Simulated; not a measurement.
# Ni2Ta, r2SCAN0: a self-consistent calculation at fixed positions

Program: an electronic-structure code (development build), plane waves with its own PAW datasets. The cell matches entry 1522278 of the Crystallography Open Database, at 1.030 times its volume per atom.

## Input

Lengths are in Å, energies in eV and positions fractional. Keys for the starting density, mixing and convergence are left out.

```yaml
crystal:
  lattice:
    - [0.0, 3.191032, 0.0]
    - [3.191032, 0.0, 0.0]
    - [1.595516, 1.595516, -4.014035]
  atoms:
    - { symbol: Ni, position: [0.333, 0.333, 0.334], spin: 2.0 }
    - { symbol: Ni, position: [0.667, 0.667, 0.666], spin: 2.0 }
    - { symbol: Ta, position: [0.0, 0.0, 0.0] }
kpoints:
  mp_grid: { grid: [6, 6, 5], shift: [0, 0, 0] }
magnetization:
  spin_polarized: true
scf:
  occupations: { method: gaussian, width: 0.0214 }
hamiltonian:
  pseudopotentials: { kind: paw }
  xc: r2scan0
basis:
  ecutwfc: 500
```

## Result

- Free energy: -21625.2921 eV per cell, -7208.4307 eV per atom (its zero depends on the PAW datasets)
- Energy extrapolated to zero smearing: -21625.2921 eV per cell
- Valence electrons: 49
- k-points at the start of the run: 55
- Spin: collinear
- Total spin moment of the cell: about 1.0 μB

Electrons near each atom are the smooth valence density's integral over a sphere (radii in Å: Ni 1.38, Ta 1.40). The spheres may overlap, only waves up to 11 Å⁻¹ are summed, and the values aren't ionic charges. The spin moments are the program's own, from other spheres that don't overlap.

| Atom | Electrons | Spin moment, μB |
|---|---|---|
| Ni 1 | 18.01 | -0.09 |
| Ni 2 | 17.86 | 0.99 |
| Ta 3 | 11.20 | 0.10 |

Long-wave Fourier components of the smooth valence density, as its integral over the cell times exp(-iG·r), in electrons:

| h k l | d, Å | Re | Im |
|---|---|---|---|
| 0 0 1 | 4.014 | -6.76 | -0.09 |
| 0 1 0 | 2.965 | -7.20 | -0.08 |
| 0 1 1 | 2.965 | -7.20 | 0.08 |
| 1 0 0 | 2.965 | -7.20 | -0.08 |
| 1 0 1 | 2.965 | -7.20 | 0.08 |
| 1 1 1 | 2.256 | 27.2 | 0.00 |
| 1 -1 0 | 2.256 | 27.2 | 0.00 |
| 0 1 2 | 2.050 | 24.9 | 0.01 |
| 0 1 -1 | 2.050 | 24.9 | -0.01 |
| 1 0 2 | 2.050 | 24.9 | 0.01 |
| 1 0 -1 | 2.050 | 24.9 | -0.01 |
| 0 0 2 | 2.007 | -6.89 | 0.14 |
| 1 1 0 | 1.967 | -7.11 | 0.03 |
| 1 1 2 | 1.967 | -7.11 | -0.03 |

This state isn't known to be the ground state.
